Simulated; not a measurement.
# V2Te2, PBE: a self-consistent calculation at fixed positions

Program: an electronic-structure code (development build), plane waves with its own PAW datasets. The cell is a known structure type with other elements put in, at an estimated volume. It was generated, and needn't be a real material.

## Input

Lengths are in Å, energies in eV and positions fractional. Keys for the starting density, mixing and convergence are left out.

```yaml
crystal:
  lattice:
    - [5.81470521, 2.90735261, 2.90735261]
    - [2.90735261, 5.81470521, 2.90735261]
    - [2.90735261, 2.90735261, 5.81470521]
  atoms:
    - { symbol: V, position: [0.0, 0.0, 0.0], spin: 2.0 }
    - { symbol: V, position: [0.5, 0.5, 0.5], spin: -2.0 }
    - { symbol: Te, position: [0.25, 0.25, 0.25] }
    - { symbol: Te, position: [0.75, 0.75, 0.75] }
kpoints:
  mp_grid: { grid: [5, 5, 5], shift: [0.0, 0.0, 0.0] }
magnetization:
  spin_polarized: true
scf:
  occupations: { method: fermi_dirac }
hamiltonian:
  pseudopotentials: { kind: paw }
  xc: pbe
basis:
  ecutwfc: 420
```

## Result

- Free energy: -19784.7679 eV per cell, -4946.1920 eV per atom (its zero depends on the PAW datasets)
- Energy extrapolated to zero smearing: -19784.7438 eV per cell
- Valence electrons: 58
- k-points at the start of the run: 19
- Spin: collinear
- Total spin moment of the cell: about 0.0 μB

Electrons near each atom are the smooth valence density's integral over a sphere (radii in Å: V 1.40, Te 1.40). The spheres may overlap, only waves up to 11 Å⁻¹ are summed, and the values aren't ionic charges. The spin moments are the program's own, from other spheres that don't overlap.

| Atom | Electrons | Spin moment, μB |
|---|---|---|
| V 1 | 11.81 | 2.65 |
| V 2 | 11.81 | -2.65 |
| Te 3 | 14.22 | 0.00 |
| Te 4 | 14.22 | 0.00 |

Long-wave Fourier components of the smooth valence density, as the integral over the cell of the density times exp(-iG·r), in electrons:

| h k l | d, Å | Re | Im |
|---|---|---|---|
| 2 2 2 | 3.357 | -2.60 | 0.00 |
| 0 1 1 | 3.357 | -2.66 | 0.00 |
| 1 0 1 | 3.357 | -2.66 | 0.00 |
| 1 1 0 | 3.357 | -2.66 | 0.00 |
| 2 1 1 | 2.907 | 34.5 | 0.00 |
| 1 1 2 | 2.907 | 34.5 | 0.00 |
| 1 2 1 | 2.907 | 34.5 | 0.00 |
| 3 2 3 | 2.056 | 24.4 | 0.00 |
| 3 3 2 | 2.056 | 24.4 | 0.00 |
| 2 3 3 | 2.056 | 24.4 | 0.00 |
| 0 1 -1 | 2.056 | 24.4 | 0.00 |
| 1 0 -1 | 2.056 | 24.4 | 0.00 |
| 1 -1 0 | 2.056 | 24.4 | 0.00 |
| 4 3 3 | 1.753 | 0.03 | 0.00 |

This state isn't known to be the ground state.
